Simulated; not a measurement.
# Pd2Gd, a composed functional: a self-consistent calculation at fixed positions

Program: an electronic-structure code (development build), plane waves with its own PAW datasets. The cell is strained, with displaced atoms. It was generated, and needn't be a real material.

## Input

Lengths are in Å, energies in eV and positions fractional. Keys for the starting density, mixing and convergence are left out.

```yaml
crystal:
  lattice:
    - [0.017459, 3.968196, 0.025553]
    - [4.000605, 0.017459, -0.006025]
    - [2.016309, 1.961964, -4.846591]
  atoms:
    - { symbol: Pd, position: [0.743685, 0.252473, 0.495625], spin: -1.0 }
    - { symbol: Pd, position: [0.234449, 0.768585, 0.492535], spin: 1.0 }
    - { symbol: Gd, position: [0.996704, 0.974543, 0.015485], spin: -7.0 }
kpoints:
  mp_grid: { grid: [3, 3, 2], shift: [0, 0, 0] }
magnetization:
  spin_polarized: true
scf:
  occupations: { method: fermi_dirac }
hamiltonian:
  pseudopotentials: { kind: paw }
  xc: { preset: r2scan0, exx: 0.143 }
basis:
  ecutwfc: 500
```

## Result

The hybrid ran on the mesh above. Its free energy and density were then corrected to a 5×5×4 mesh, by adding the change that an r2SCAN run showed between the two meshes.

- Free energy: -23316.4101 eV per cell, -7772.1367 eV per atom (its zero depends on the PAW datasets)
- Valence electrons: 54
- k-points at the start of the run: 10
- Spin: collinear
- Total spin moment of the cell: about -7.5 μB

Electrons near each atom are the smooth valence density's integral over a sphere (radii in Å: Pd 1.40, Gd 1.40). The spheres may overlap, only waves up to 11 Å⁻¹ are summed, and the values aren't ionic charges. The spin moments are the program's own, from other spheres that don't overlap.

| Atom | Electrons | Spin moment, μB |
|---|---|---|
| Pd 1 | 17.24 | 0.08 |
| Pd 2 | 17.25 | 0.08 |
| Gd 3 | 15.50 | -7.31 |

Long-wave Fourier components of the smooth valence density, as its integral over the cell times exp(-iG·r), in electrons:

| h k l | d, Å | Re | Im |
|---|---|---|---|
| 0 0 1 | 4.856 | -16.5 | -2.52 |
| 0 1 1 | 3.703 | 10.9 | 0.78 |
| 0 1 0 | 3.695 | 13.2 | 1.82 |
| 1 0 0 | 3.690 | 12.8 | 0.31 |
| 1 0 1 | 3.657 | 10.9 | -1.02 |
| 1 1 1 | 2.830 | -12.3 | -0.06 |
| 1 -1 0 | 2.805 | -12.1 | -4.33 |
| 1 0 -1 | 2.524 | 8.31 | 1.02 |
| 0 1 2 | 2.520 | 9.35 | -0.30 |
| 0 1 -1 | 2.513 | 7.24 | 2.34 |
| 1 0 2 | 2.493 | 9.44 | -1.35 |
| 1 1 0 | 2.452 | 27.7 | 1.56 |
| 1 -1 -1 | 2.441 | 27.6 | 1.48 |
| 1 1 2 | 2.438 | 27.6 | 1.39 |

This state isn't known to be the ground state.
